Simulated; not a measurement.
# F2W2, r2SCAN with spin-orbit coupling: a self-consistent calculation at fixed positions

Program: an electronic-structure code (development build), plane waves with its own PAW datasets. The cell is a known structure type with other elements put in, at an estimated volume. It was generated, and needn't be a real material.

## Input

Lengths are in Å, energies in eV and positions fractional. Keys for the starting density, mixing and convergence are left out.

```yaml
crystal:
  lattice:
    - [0.0, 2.218236, 2.218236]
    - [4.436472, 0.0, 4.436472]
    - [2.218236, 2.218236, 0.0]
  atoms:
    - { symbol: F, position: [0.0, 0.0, 0.0] }
    - { symbol: F, position: [0.0, 0.5, 0.0] }
    - { symbol: W, position: [0.5, 0.25, 0.5], spin: 1, spin_axis: [0.70711, 0.70711, 0.0] }
    - { symbol: W, position: [0.5, 0.75, 0.5], spin: 1, spin_axis: [0.70711, 0.70711, 0.0] }
kpoints:
  mp_grid: { grid: [7, 4, 7], shift: [0.0, 0.0, 0.0] }
magnetization:
  noncollinear: true
  spin_orbit: true
scf:
  occupations: { method: fermi_dirac }
hamiltonian:
  pseudopotentials: { kind: paw_fr }
  xc: r2scan
basis:
  ecutwfc: 500
```

## Result

- Free energy: -22354.4957 eV per cell, -5588.6239 eV per atom (its zero depends on the PAW datasets)
- Energy extrapolated to zero smearing: -22354.4488 eV per cell
- Valence electrons: 42
- k-points at the start of the run: 99
- Spin: spinor wavefunctions, with every site's spin moment under 0.01 μB

Electrons near each atom are the smooth valence density's integral over a sphere (radii in Å: F 0.96, W 1.40). The spheres may overlap, only waves up to 11 Å⁻¹ are summed, and the values aren't ionic charges.

| Atom | Electrons |
|---|---|
| F 1 | 6.90 |
| F 2 | 6.90 |
| W 3 | 12.47 |
| W 4 | 12.47 |

Long-wave Fourier components of the smooth valence density, as its integral over the cell times exp(-iG·r), in electrons:

| h k l | d, Å | Re | Im |
|---|---|---|---|
| 0 0 1 | 2.561 | -2.36 | 0.00 |
| 0 2 0 | 2.561 | -2.37 | 0.00 |
| 1 0 0 | 2.561 | -2.36 | 0.00 |
| 1 2 1 | 2.561 | -2.37 | 0.00 |
| 0 2 1 | 2.218 | 18.1 | 0.00 |
| 1 0 1 | 2.218 | 18.1 | 0.00 |
| 1 2 0 | 2.218 | 18.1 | 0.00 |
| 1 4 1 | 1.569 | 10.3 | 0.00 |
| 2 2 1 | 1.569 | 10.3 | 0.00 |
| 0 2 -1 | 1.569 | 10.3 | 0.00 |
| 1 0 -1 | 1.569 | 10.3 | 0.00 |
| 1 2 2 | 1.569 | 10.3 | 0.00 |
| 1 -2 0 | 1.569 | 10.3 | 0.00 |
| 0 2 2 | 1.338 | 2.20 | 0.00 |

This state isn't known to be the ground state.
